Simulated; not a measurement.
# Ru2F6, r2SCAN +U: a self-consistent calculation at fixed positions

Program: an electronic-structure code (development build), plane waves with its own PAW datasets. The cell is a known structure type with other elements put in, at an estimated volume. It was generated, and needn't be a real material.

## Input

Lengths are in Å, energies in eV and positions fractional. Keys for the starting density, mixing and convergence are left out.

```yaml
crystal:
  lattice:
    - [0.0, -2.79454718, 4.11841363]
    - [2.26455142, -1.63745481, -4.11841363]
    - [3.20470101, 1.63745481, 4.11841363]
  atoms:
    - { symbol: Ru, position: [0.0, 0.0, 0.0] }
    - { symbol: Ru, position: [0.5, 0.5, 0.5] }
    - { symbol: F, position: [0.417, 0.917, 0.75] }
    - { symbol: F, position: [0.083, 0.25, 0.75] }
    - { symbol: F, position: [0.75, 0.583, 0.75] }
    - { symbol: F, position: [0.583, 0.083, 0.25] }
    - { symbol: F, position: [0.917, 0.75, 0.25] }
    - { symbol: F, position: [0.25, 0.417, 0.25] }
kpoints:
  mp_grid: { grid: [5, 5, 4], shift: [0.0, 0.0, 0.0] }
magnetization:
  spin_polarized: false
scf:
  occupations: { method: gaussian, width: 0.0332 }
  lower_state_search: "off"
hamiltonian:
  pseudopotentials: { kind: paw }
  xc: r2scan
  hubbard:
    projectors: all-electron-ortho-atomic
    sites: [{ species: Ru, l: d, u_eff: 3.34 }]
basis:
  ecutwfc: 500
```

## Result

- Free energy: -16632.1192 eV per cell, -2079.0149 eV per atom (its zero depends on the PAW datasets)
- Energy extrapolated to zero smearing: -16632.1171 eV per cell
- Valence electrons: 74
- k-points at the start of the run: 33
- Spin: not polarised

Electrons near each atom are the smooth valence density's integral over a sphere (radii in Å: Ru 1.40, F 0.96). The spheres may overlap, only waves up to 11 Å⁻¹ are summed, and the values aren't ionic charges.

| Atom | Electrons |
|---|---|
| Ru 1 | 15.10 |
| Ru 2 | 15.10 |
| F 3 | 6.73 |
| F 4 | 6.73 |
| F 5 | 6.73 |
| F 6 | 6.73 |
| F 7 | 6.73 |
| F 8 | 6.73 |

Eigenvalues of the Hubbard occupation matrices (for one spin):

- Ru 1 4d: 0.25 0.25 0.68 0.97 0.97
- Ru 2 4d: 0.25 0.25 0.68 0.97 0.97

Long-wave Fourier components of the smooth valence density, as its integral over the cell times exp(-iG·r), in electrons:

| h k l | d, Å | Re | Im |
|---|---|---|---|
| 0 1 -1 | 3.667 | 21.8 | 0.00 |
| 1 -1 0 | 3.667 | 21.8 | 0.00 |
| 1 0 1 | 3.667 | 21.8 | 0.00 |
| 1 -1 2 | 2.712 | 17.3 | 0.00 |
| 0 1 1 | 2.712 | 17.3 | 0.00 |
| 1 0 -1 | 2.712 | 17.3 | 0.00 |
| 1 -2 1 | 2.489 | 1.17 | 0.00 |
| 1 1 0 | 2.489 | 1.16 | 0.00 |
| 2 -1 1 | 2.489 | 1.17 | 0.00 |
| 0 0 2 | 2.327 | -12.9 | 0.00 |
| 1 -2 2 | 2.195 | 22.6 | 0.00 |
| 1 -2 0 | 2.195 | -22.6 | 0.00 |
| 1 1 -1 | 2.195 | -22.6 | 0.00 |
| 1 1 1 | 2.195 | 22.6 | 0.00 |

This state isn't known to be the ground state.
